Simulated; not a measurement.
# Th2Cl8, a composed functional: a self-consistent calculation at fixed positions

Program: an electronic-structure code (development build), plane waves with its own PAW datasets. The cell is a known structure type with other elements put in, at an estimated volume. It was generated, and needn't be a real material.

## Input

Lengths are in Å, energies in eV and positions fractional. Keys for the starting density, mixing and convergence are left out.

```yaml
crystal:
  lattice:
    - [-4.326918, 4.326918, 3.835938]
    - [4.326918, -4.326918, 3.835938]
    - [4.326918, 4.326918, -3.835938]
  atoms:
    - { symbol: Th, position: [0.0, 0.0, 0.0] }
    - { symbol: Th, position: [0.75, 0.25, 0.5] }
    - { symbol: Cl, position: [0.195, 0.917, 0.278] }
    - { symbol: Cl, position: [0.667, 0.889, 0.222] }
    - { symbol: Cl, position: [0.639, 0.917, 0.722] }
    - { symbol: Cl, position: [0.667, 0.445, 0.778] }
    - { symbol: Cl, position: [0.555, 0.333, 0.222] }
    - { symbol: Cl, position: [0.083, 0.805, 0.722] }
    - { symbol: Cl, position: [0.111, 0.333, 0.778] }
    - { symbol: Cl, position: [0.083, 0.361, 0.278] }
kpoints:
  mp_grid: { grid: [2, 2, 2], shift: [0, 0, 0] }
magnetization:
  spin_polarized: false
scf:
  occupations: { method: fermi_dirac }
hamiltonian:
  pseudopotentials: { kind: paw }
  xc: { exchange: pbe, correlation: pbe, exx: { coeff: 0.384 } }
basis:
  ecutwfc: 420
```

## Result

The hybrid ran on the mesh above. Its free energy and density were then corrected to a 3×3×3 mesh, by adding the change that a PBE run showed between the two meshes.

- Free energy: -35131.6609 eV per cell, -3513.1661 eV per atom (its zero depends on the PAW datasets)
- Valence electrons: 80
- k-points at the start of the run: 4
- Spin: not polarised

Electrons near each atom are the smooth valence density's integral over a sphere (radii in Å: Th 1.40, Cl 1.28). The spheres may overlap, only waves up to 11 Å⁻¹ are summed, and the values aren't ionic charges.

| Atom | Electrons |
|---|---|
| Th 1 | 8.61 |
| Th 2 | 8.61 |
| Cl 3 | 6.35 |
| Cl 4 | 6.35 |
| Cl 5 | 6.35 |
| Cl 6 | 6.35 |
| Cl 7 | 6.35 |
| Cl 8 | 6.35 |
| Cl 9 | 6.35 |
| Cl 10 | 6.35 |

Long-wave Fourier components of the smooth valence density, as its integral over the cell times exp(-iG·r), in electrons:

| h k l | d, Å | Re | Im |
|---|---|---|---|
| 0 1 0 | 5.741 | 9.77 | -9.77 |
| 0 1 -1 | 5.741 | 9.77 | 9.77 |
| 1 0 0 | 5.741 | 9.77 | 9.77 |
| 1 0 -1 | 5.741 | 9.77 | -9.77 |
| 1 -1 1 | 4.327 | 13.8 | 0.00 |
| 1 -1 -1 | 4.327 | 13.8 | 0.00 |
| 0 1 1 | 3.455 | -0.06 | -0.06 |
| 0 1 -2 | 3.455 | -0.06 | 0.06 |
| 1 0 1 | 3.455 | -0.06 | 0.06 |
| 1 0 -2 | 3.455 | -0.06 | -0.06 |
| 1 -2 0 | 3.455 | -0.06 | 0.06 |
| 1 -2 1 | 3.455 | -0.06 | -0.06 |
| 2 -1 0 | 3.455 | -0.06 | 0.06 |
| 2 -1 -1 | 3.455 | -0.06 | -0.06 |

This state isn't known to be the ground state.
